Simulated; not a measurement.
# O7SrNb2Li2, revPBE: a self-consistent calculation at fixed positions

Program: an electronic-structure code (development build), plane waves with its own PAW datasets. The cell is strained, with displaced atoms. It was generated, and needn't be a real material.

## Input

Lengths are in Å, energies in eV and positions fractional. Keys for the starting density, mixing and convergence are left out.

```yaml
crystal:
  lattice:
    - [-2.796737, 2.772544, 0.002667]
    - [2.689785, -0.098235, 8.745262]
    - [2.784997, 2.760819, -0.060121]
  atoms:
    - { symbol: O, position: [0.292592, 0.567626, 0.72703] }
    - { symbol: O, position: [0.717376, 0.425104, 0.296045] }
    - { symbol: Sr, position: [0.991488, 0.996553, 0.001785] }
    - { symbol: O, position: [0.500804, 0.003545, 0.503219] }
    - { symbol: Nb, position: [0.390555, 0.773052, 0.611256] }
    - { symbol: Nb, position: [0.614083, 0.227332, 0.376913] }
    - { symbol: Li, position: [0.246532, 0.502312, 0.243116] }
    - { symbol: Li, position: [0.753075, 0.501214, 0.746382] }
    - { symbol: O, position: [0.104834, 0.212474, 0.387601] }
    - { symbol: O, position: [0.394044, 0.789492, 0.11336] }
    - { symbol: O, position: [0.892645, 0.789979, 0.60198] }
    - { symbol: O, position: [0.599857, 0.215912, 0.886392] }
kpoints:
  mp_grid: { grid: [5, 2, 5], shift: [0.0, 0.0, 0.5] }
magnetization:
  spin_polarized: false
scf:
  occupations: { method: fermi_dirac, width: 0.0189 }
  lower_state_search: "off"
hamiltonian:
  pseudopotentials: { kind: paw }
  xc: revpbe
basis:
  ecutwfc: 420
```

## Result

- Free energy: -17068.3309 eV per cell, -1422.3609 eV per atom (its zero depends on the PAW datasets)
- Energy extrapolated to zero smearing: -17068.3309 eV per cell
- Valence electrons: 84
- k-points at the start of the run: 26
- Spin: not polarised

Electrons near each atom are the smooth valence density's integral over a sphere (radii in Å: O 0.95, Sr 1.40, Nb 1.40, Li 1.40). The spheres may overlap, only waves up to 11 Å⁻¹ are summed, and the values aren't ionic charges.

| Atom | Electrons |
|---|---|
| O 1 | 5.83 |
| O 2 | 5.90 |
| Sr 3 | 8.09 |
| O 4 | 5.83 |
| Nb 5 | 12.49 |
| Nb 6 | 12.77 |
| Li 7 | 3.21 |
| Li 8 | 3.22 |
| O 9 | 5.82 |
| O 10 | 5.82 |
| O 11 | 5.82 |
| O 12 | 5.82 |

Long-wave Fourier components of the smooth valence density, as its integral over the cell times exp(-iG·r), in electrons:

| h k l | d, Å | Re | Im |
|---|---|---|---|
| 0 1 0 | 8.774 | 7.56 | -0.24 |
| 0 2 0 | 4.387 | -13.3 | 0.76 |
| 0 0 1 | 3.851 | -13.9 | -0.52 |
| 1 0 0 | 3.843 | -14.3 | 0.52 |
| 1 -1 0 | 3.841 | -13.6 | 0.23 |
| 0 1 1 | 3.801 | -14.1 | -0.41 |
| 0 1 -1 | 3.304 | 13.9 | 0.35 |
| 1 1 0 | 3.268 | 13.9 | 0.35 |
| 1 -2 0 | 3.265 | 14.6 | -0.55 |
| 0 2 1 | 3.211 | 13.8 | 0.76 |
| 0 3 0 | 2.925 | -13.7 | 0.46 |
| 1 -1 -1 | 2.790 | 8.68 | -0.22 |
| 1 0 1 | 2.766 | 8.54 | -1.20 |
| 1 0 -1 | 2.677 | 2.02 | -0.17 |

This state isn't known to be the ground state.
